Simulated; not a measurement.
# Th8, PBE: a self-consistent calculation at fixed positions

Program: an electronic-structure code (development build), plane waves with its own PAW datasets. The cell is strained, with displaced atoms. It was generated, and needn't be a real material.

## Input

Lengths are in Å, energies in eV and positions fractional. Keys for the starting density, mixing and convergence are left out.

```yaml
crystal:
  lattice:
    - [2.012291, 1.903348, 5.748589]
    - [6.400642, -2.277416, 1.91963]
    - [4.09297, 3.964071, -3.907647]
  atoms:
    - { symbol: Th, position: [0.98587, 0.014958, 0.993223] }
    - { symbol: Th, position: [0.003209, 0.012159, 0.501649] }
    - { symbol: Th, position: [0.000724, 0.508944, 0.245839] }
    - { symbol: Th, position: [0.01269, 0.49062, 0.739305] }
    - { symbol: Th, position: [0.512352, 0.498932, 0.004268] }
    - { symbol: Th, position: [0.502241, 0.501773, 0.492056] }
    - { symbol: Th, position: [0.485961, 0.000623, 0.253231] }
    - { symbol: Th, position: [0.512469, 0.99724, 0.767495] }
kpoints:
  mp_grid: { grid: [3, 3, 3], shift: [0.5, 0.5, 0.5] }
magnetization:
  spin_polarized: false
scf:
  occupations: { method: fermi_dirac }
  lower_state_search: "off"
hamiltonian:
  pseudopotentials: { kind: paw }
  xc: pbe
basis:
  ecutwfc: 420
```

## Result

- Free energy: -105868.2863 eV per cell, -13233.5358 eV per atom (its zero depends on the PAW datasets)
- Energy extrapolated to zero smearing: -105868.0573 eV per cell
- Valence electrons: 96
- k-points at the start of the run: 14
- Spin: not polarised

Electrons near each atom are the smooth valence density's integral over a sphere (radii in Å: Th 1.40). The spheres may overlap, only waves up to 11 Å⁻¹ are summed, and the values aren't ionic charges.

| Atom | Electrons |
|---|---|
| Th 1 | 8.66 |
| Th 2 | 8.61 |
| Th 3 | 8.64 |
| Th 4 | 8.62 |
| Th 5 | 8.63 |
| Th 6 | 8.64 |
| Th 7 | 8.62 |
| Th 8 | 8.64 |

Long-wave Fourier components of the smooth valence density, as its integral over the cell times exp(-iG·r), in electrons:

| h k l | d, Å | Re | Im |
|---|---|---|---|
| 0 0 1 | 6.522 | 0.46 | -0.29 |
| 0 1 0 | 6.072 | -0.04 | -1.41 |
| 1 1 0 | 5.659 | 0.00 | -1.21 |
| 1 0 0 | 5.535 | 0.02 | 0.57 |
| 0 1 1 | 5.296 | 1.88 | 0.82 |
| 1 0 -1 | 4.925 | -0.31 | 0.46 |
| 1 1 1 | 4.277 | -1.03 | 0.24 |
| 1 1 -1 | 4.272 | 0.42 | 0.50 |
| 0 1 -1 | 3.904 | 0.19 | -0.94 |
| 1 0 1 | 3.751 | -1.27 | 1.80 |
| 1 -1 -1 | 3.494 | 1.63 | 0.28 |
| 1 2 0 | 3.449 | -0.10 | -1.40 |
| 1 -1 0 | 3.365 | -0.01 | 1.13 |
| 0 1 2 | 3.311 | 0.01 | 1.31 |

This state isn't known to be the ground state.
